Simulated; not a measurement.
# Au6Ge2Sr2, PBE: a self-consistent calculation at fixed positions

Program: an electronic-structure code (development build), plane waves with its own PAW datasets. The cell matches entry 4117645 of the Crystallography Open Database, at 1.003 times its volume per atom.

## Input

Lengths are in Å, energies in eV and positions fractional. Keys for the starting density, mixing and convergence are left out.

```yaml
crystal:
  lattice:
    - [6.280975, 0.0, 0.0]
    - [0.0, 6.280975, 0.0]
    - [0.0, 0.0, 5.50042]
  atoms:
    - { symbol: Au, position: [0.0, 0.5, 0.5] }
    - { symbol: Au, position: [0.0, 0.0, 0.5] }
    - { symbol: Au, position: [0.5, 0.0, 0.5] }
    - { symbol: Au, position: [0.5, 0.5, 0.5] }
    - { symbol: Au, position: [0.25, 0.25, 0.82128] }
    - { symbol: Au, position: [0.75, 0.75, 0.17872] }
    - { symbol: Ge, position: [0.25, 0.25, 0.2683] }
    - { symbol: Ge, position: [0.75, 0.75, 0.7317] }
    - { symbol: Sr, position: [0.25, 0.75, 0.0] }
    - { symbol: Sr, position: [0.75, 0.25, 0.0] }
kpoints:
  mp_grid: { grid: [3, 3, 3], shift: [0.5, 0.5, 0.5] }
magnetization:
  spin_polarized: false
scf:
  occupations: { method: fermi_dirac }
  lower_state_search: "off"
hamiltonian:
  pseudopotentials: { kind: paw }
  xc: pbe
basis:
  ecutwfc: 420
```

## Result

- Free energy: -94579.4252 eV per cell, -9457.9425 eV per atom (its zero depends on the PAW datasets)
- Energy extrapolated to zero smearing: -94579.3679 eV per cell
- Valence electrons: 162
- k-points at the start of the run: 6
- Spin: not polarised

Electrons near each atom are the smooth valence density's integral over a sphere (radii in Å: Au 1.40, Ge 1.40, Sr 1.40). The spheres may overlap, only waves up to 11 Å⁻¹ are summed, and the values aren't ionic charges.

| Atom | Electrons |
|---|---|
| Au 1 | 17.90 |
| Au 2 | 17.90 |
| Au 3 | 17.90 |
| Au 4 | 17.90 |
| Au 5 | 17.94 |
| Au 6 | 17.94 |
| Ge 7 | 13.22 |
| Ge 8 | 13.22 |
| Sr 9 | 8.00 |
| Sr 10 | 8.00 |

Long-wave Fourier components of the smooth valence density, as its integral over the cell times exp(-iG·r), in electrons:

| h k l | d, Å | Re | Im |
|---|---|---|---|
| 0 0 1 | 5.500 | -38.8 | 0.00 |
| 1 1 0 | 4.441 | -40.0 | 0.00 |
| 1 -1 0 | 4.441 | 40.0 | 0.00 |
| 0 1 1 | 4.138 | 3.90 | 0.00 |
| 0 1 -1 | 4.138 | -3.90 | 0.00 |
| 1 0 1 | 4.138 | 3.90 | 0.00 |
| 1 0 -1 | 4.138 | -3.90 | 0.00 |
| 1 1 1 | 3.455 | 1.60 | 0.00 |
| 1 1 -1 | 3.455 | 1.60 | 0.00 |
| 1 -1 1 | 3.455 | -1.60 | 0.00 |
| 1 -1 -1 | 3.455 | -1.60 | 0.00 |
| 0 2 0 | 3.140 | -5.02 | 0.00 |
| 2 0 0 | 3.140 | -5.02 | 0.00 |
| 0 0 2 | 2.750 | 20.1 | 0.00 |

This state isn't known to be the ground state.
